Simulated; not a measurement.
# Zn2C2O6, a composed functional: a self-consistent calculation at fixed positions

Program: an electronic-structure code (development build), plane waves with its own PAW datasets. The cell is disordered. It was generated, and needn't be a real material.

## Input

Lengths are in Å, energies in eV and positions fractional. Keys for the starting density, mixing and convergence are left out.

```yaml
crystal:
  lattice:
    - [4.833416, 0.174876, 0.051324]
    - [-0.266077, 4.673316, -0.091457]
    - [0.706229, 0.016119, 4.333093]
  atoms:
    - { symbol: Zn, position: [0.445317, 0.464957, 0.079271] }
    - { symbol: Zn, position: [0.157046, 0.93872, 0.400384] }
    - { symbol: C, position: [0.786391, 0.113584, 0.870881] }
    - { symbol: C, position: [0.886483, 0.386055, 0.501571] }
    - { symbol: O, position: [0.344164, 0.355637, 0.594189] }
    - { symbol: O, position: [0.695486, 0.744129, 0.670997] }
    - { symbol: O, position: [0.110321, 0.674057, 0.843885] }
    - { symbol: O, position: [0.191634, 0.086734, 0.899241] }
    - { symbol: O, position: [0.798619, 0.783818, 0.147104] }
    - { symbol: O, position: [0.617538, 0.109081, 0.355705] }
kpoints:
  mp_grid: { grid: [4, 4, 4], shift: [0.0, 0.0, 0.5] }
magnetization:
  spin_polarized: false
scf:
  occupations: { method: gaussian, width: 0.1358 }
  lower_state_search: "off"
hamiltonian:
  pseudopotentials: { kind: paw }
  xc: { exchange: rpbe, correlation: lyp }
basis:
  ecutwfc: 420
```

## Result

- Free energy: -10544.7734 eV per cell, -1054.4773 eV per atom (its zero depends on the PAW datasets)
- Energy extrapolated to zero smearing: -10544.7475 eV per cell
- Valence electrons: 68
- k-points at the start of the run: 32
- Spin: not polarised

Electrons near each atom are the smooth valence density's integral over a sphere (radii in Å: Zn 1.40, C 1.06, O 0.95). The spheres may overlap, only waves up to 11 Å⁻¹ are summed, and the values aren't ionic charges.

| Atom | Electrons |
|---|---|
| Zn 1 | 11.00 |
| Zn 2 | 10.96 |
| C 3 | 3.12 |
| C 4 | 3.07 |
| O 5 | 5.39 |
| O 6 | 5.37 |
| O 7 | 5.36 |
| O 8 | 5.41 |
| O 9 | 5.37 |
| O 10 | 5.39 |

Long-wave Fourier components of the smooth valence density, as the integral over the cell of the density times exp(-iG·r), in electrons:

| h k l | d, Å | Re | Im |
|---|---|---|---|
| 1 0 0 | 4.765 | -2.03 | -5.94 |
| 0 1 0 | 4.680 | 3.27 | 2.49 |
| 0 0 1 | 4.324 | -0.04 | -1.65 |
| 1 0 1 | 3.515 | -1.77 | 4.33 |
| 1 -1 0 | 3.367 | 15.4 | -8.51 |
| 1 1 0 | 3.311 | 5.95 | 8.13 |
| 0 1 -1 | 3.211 | -7.61 | 5.75 |
| 0 1 1 | 3.143 | -8.86 | -2.36 |
| 1 0 -1 | 2.960 | -5.16 | -3.68 |
| 1 -1 1 | 2.852 | 3.25 | 3.29 |
| 1 1 1 | 2.771 | 4.67 | -1.09 |
| 1 1 -1 | 2.506 | 1.13 | 10.9 |
| 1 -1 -1 | 2.497 | 10.2 | 4.92 |
| 2 0 0 | 2.382 | -7.04 | -6.41 |

This state isn't known to be the ground state.
